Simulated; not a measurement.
# Hg, a composed functional: a self-consistent calculation at fixed positions

Program: an electronic-structure code (development build), plane waves with its own PAW datasets. The cell matches entry 1523182 of the Crystallography Open Database, at 0.971 times its volume per atom.

## Input

Lengths are in Å, energies in eV and positions fractional. Keys for the starting density, mixing and convergence are left out.

```yaml
crystal:
  lattice:
    - [1.712259, 0.988575, 2.206428]
    - [-1.712259, 0.988575, 2.206428]
    - [0.0, -1.977149, 2.206428]
  atoms:
    - { symbol: Hg, position: [0.0, 0.0, 0.0] }
kpoints:
  mp_grid: { grid: [7, 7, 7], shift: [0.0, 0.0, 0.0] }
magnetization:
  spin_polarized: false
scf:
  occupations: { method: fermi_dirac, width: 0.013 }
  lower_state_search: "off"
hamiltonian:
  pseudopotentials: { kind: paw }
  xc: { exchange: r2scan, correlation: pbe }
basis:
  ecutwfc: 500
```

## Result

- Free energy: -13825.9542 eV per cell, -13825.9542 eV per atom (its zero depends on the PAW datasets)
- Energy extrapolated to zero smearing: -13825.9538 eV per cell
- Valence electrons: 20
- k-points at the start of the run: 44
- Spin: not polarised

Electrons near each atom are the smooth valence density's integral over a sphere (radii in Å: Hg 1.40). The spheres may overlap, only waves up to 11 Å⁻¹ are summed, and the values aren't ionic charges.

| Atom | Electrons |
|---|---|
| Hg 1 | 18.60 |

Long-wave Fourier components of the smooth valence density, as its integral over the cell times exp(-iG·r), in electrons:

| h k l | d, Å | Re | Im |
|---|---|---|---|
| 0 0 1 | 2.707 | 11.4 | 0.00 |
| 0 1 0 | 2.707 | 11.4 | 0.00 |
| 1 0 0 | 2.707 | 11.4 | 0.00 |
| 1 1 0 | 2.209 | 9.01 | 0.00 |
| 0 1 1 | 2.209 | 9.01 | 0.00 |
| 1 0 1 | 2.209 | 9.01 | 0.00 |
| 1 1 1 | 2.206 | 8.98 | 0.00 |
| 0 1 -1 | 1.712 | 5.88 | 0.00 |
| 1 0 -1 | 1.712 | 5.88 | 0.00 |
| 1 -1 0 | 1.712 | 5.88 | 0.00 |
| 1 1 -1 | 1.447 | 3.90 | 0.00 |
| 1 -1 1 | 1.447 | 3.90 | 0.00 |
| 1 -1 -1 | 1.447 | 3.90 | 0.00 |
| 1 2 1 | 1.445 | 3.92 | 0.00 |

This state isn't known to be the ground state.
